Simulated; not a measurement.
# CoNLi, LDA: a self-consistent calculation at fixed positions

Program: an electronic-structure code (development build), plane waves with its own PAW datasets. The cell is a known structure type with other elements put in, then strained and with its atoms displaced. It was generated, and needn't be a real material.

## Input

Lengths are in Å, energies in eV and positions fractional. Keys for the starting density, mixing and convergence are left out.

```yaml
crystal:
  lattice:
    - [1.935818, 3.351758, -0.013457]
    - [-1.925507, 3.345805, -0.027375]
    - [0.01311, -0.022207, 3.622169]
  atoms:
    - { symbol: Co, position: [0.692427, 0.658708, 0.971972] }
    - { symbol: "N", position: [0.684017, 0.660898, 0.481783] }
    - { symbol: Li, position: [0.993332, 0.000733, 0.536211] }
kpoints:
  mp_grid: { grid: [5, 5, 5], shift: [0.0, 0.5, 0.5] }
magnetization:
  spin_polarized: false
scf:
  occupations: { method: fermi_dirac }
hamiltonian:
  pseudopotentials: { kind: paw }
  xc: lda
basis:
  ecutwfc: 420
```

## Result

- Free energy: -5637.4725 eV per cell, -1879.1575 eV per atom (its zero depends on the PAW datasets)
- Energy extrapolated to zero smearing: -5637.4158 eV per cell
- Valence electrons: 25
- k-points at the start of the run: 63
- Spin: not polarised

Electrons near each atom are the smooth valence density's integral over a sphere (radii in Å: Co 1.39, N 1.02, Li 1.40). The spheres may overlap, only waves up to 11 Å⁻¹ are summed, and the values aren't ionic charges.

| Atom | Electrons |
|---|---|
| Co 1 | 17.04 |
| N 2 | 4.78 |
| Li 3 | 2.79 |

Long-wave Fourier components of the smooth valence density, as its integral over the cell times exp(-iG·r), in electrons:

| h k l | d, Å | Re | Im |
|---|---|---|---|
| 0 0 1 | 3.622 | 7.61 | 2.42 |
| 1 0 0 | 3.350 | -4.19 | 15.7 |
| 1 1 0 | 3.349 | -7.93 | -13.5 |
| 0 1 0 | 3.341 | -7.14 | 14.1 |
| 1 1 -1 | 2.474 | -7.95 | -6.06 |
| 0 1 -1 | 2.471 | -4.76 | 7.48 |
| 1 0 1 | 2.459 | -6.00 | 7.53 |
| 1 0 -1 | 2.459 | -2.84 | 7.91 |
| 1 1 1 | 2.444 | -5.28 | -7.26 |
| 0 1 1 | 2.441 | -7.50 | 6.39 |
| 2 1 0 | 1.935 | 12.2 | -2.73 |
| 1 -1 0 | 1.931 | 12.4 | -2.15 |
| 1 2 0 | 1.930 | 12.5 | -0.59 |
| 0 0 2 | 1.811 | 11.0 | 2.76 |

This state isn't known to be the ground state.
